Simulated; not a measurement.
# CaInB2F6, a composed functional: a self-consistent calculation at fixed positions

Program: an electronic-structure code (development build), plane waves with its own PAW datasets. The cell is a known structure type with other elements put in, at an estimated volume, with no exact symmetry. It was generated, and needn't be a real material.

## Input

Lengths are in Å, energies in eV and positions fractional. Keys for the starting density, mixing and convergence are left out.

```yaml
crystal:
  lattice:
    - [2.56885087, 4.50058871, -0.02078844]
    - [-2.49417057, 4.4574712, 0.06898278]
    - [-2.6181118, 1.50214763, 5.70908297]
  atoms:
    - { symbol: Ca, position: [0.968062, 0.026678, 0.947473] }
    - { symbol: In, position: [0.543317, 0.97615, 0.506692] }
    - { symbol: B, position: [0.24251, 0.516609, 0.714302] }
    - { symbol: B, position: [0.75146, 0.507757, 0.269835] }
    - { symbol: F, position: [0.50912, 0.255705, 0.701947] }
    - { symbol: F, position: [0.291836, 0.80153, 0.7119] }
    - { symbol: F, position: [0.94905, 0.50913, 0.74515] }
    - { symbol: F, position: [0.519431, 0.811202, 0.257631] }
    - { symbol: F, position: [0.693635, 0.253205, 0.273901] }
    - { symbol: F, position: [0.070392, 0.45986, 0.299668] }
kpoints:
  mp_grid: { grid: [4, 5, 3], shift: [0.0, 0.0, 0.0] }
magnetization:
  spin_polarized: false
scf:
  occupations: { method: fermi_dirac, width: 0.0207 }
  lower_state_search: "off"
hamiltonian:
  pseudopotentials: { kind: paw }
  xc: { exchange: { pbe: 0.71, rpbe: 0.29 }, correlation: lda }
basis:
  ecutwfc: 420
```

## Result

- Free energy: -12719.0560 eV per cell, -1271.9056 eV per atom (its zero depends on the PAW datasets)
- Energy extrapolated to zero smearing: -12719.0482 eV per cell
- Valence electrons: 71
- k-points at the start of the run: 31
- Spin: not polarised

Electrons near each atom are the smooth valence density's integral over a sphere (radii in Å: Ca 1.40, In 1.40, B 1.15, F 0.96). The spheres may overlap, only waves up to 11 Å⁻¹ are summed, and the values aren't ionic charges.

| Atom | Electrons |
|---|---|
| Ca 1 | 8.48 |
| In 2 | 11.84 |
| B 3 | 4.13 |
| B 4 | 4.57 |
| F 5 | 6.91 |
| F 6 | 6.79 |
| F 7 | 6.84 |
| F 8 | 6.90 |
| F 9 | 6.84 |
| F 10 | 6.79 |

Long-wave Fourier components of the smooth valence density, as its integral over the cell times exp(-iG·r), in electrons:

| h k l | d, Å | Re | Im |
|---|---|---|---|
| 0 0 1 | 5.653 | -10.8 | 2.98 |
| 1 1 0 | 4.318 | -6.01 | 0.44 |
| 0 1 1 | 4.272 | -2.72 | 0.62 |
| 1 0 0 | 4.267 | -6.68 | 4.16 |
| 1 1 1 | 3.979 | 8.73 | 2.11 |
| 1 0 -1 | 3.974 | 5.75 | -2.98 |
| 0 1 0 | 3.831 | 4.10 | -1.26 |
| 0 1 2 | 3.101 | 22.9 | 0.93 |
| 1 1 -1 | 3.062 | 18.2 | -6.20 |
| 1 0 1 | 3.028 | 21.8 | 2.94 |
| 0 0 2 | 2.827 | -18.9 | 1.91 |
| 1 0 -2 | 2.729 | 4.07 | -6.89 |
| 1 1 2 | 2.719 | 1.25 | 2.93 |
| 0 1 -1 | 2.635 | 0.86 | -1.83 |

This state isn't known to be the ground state.
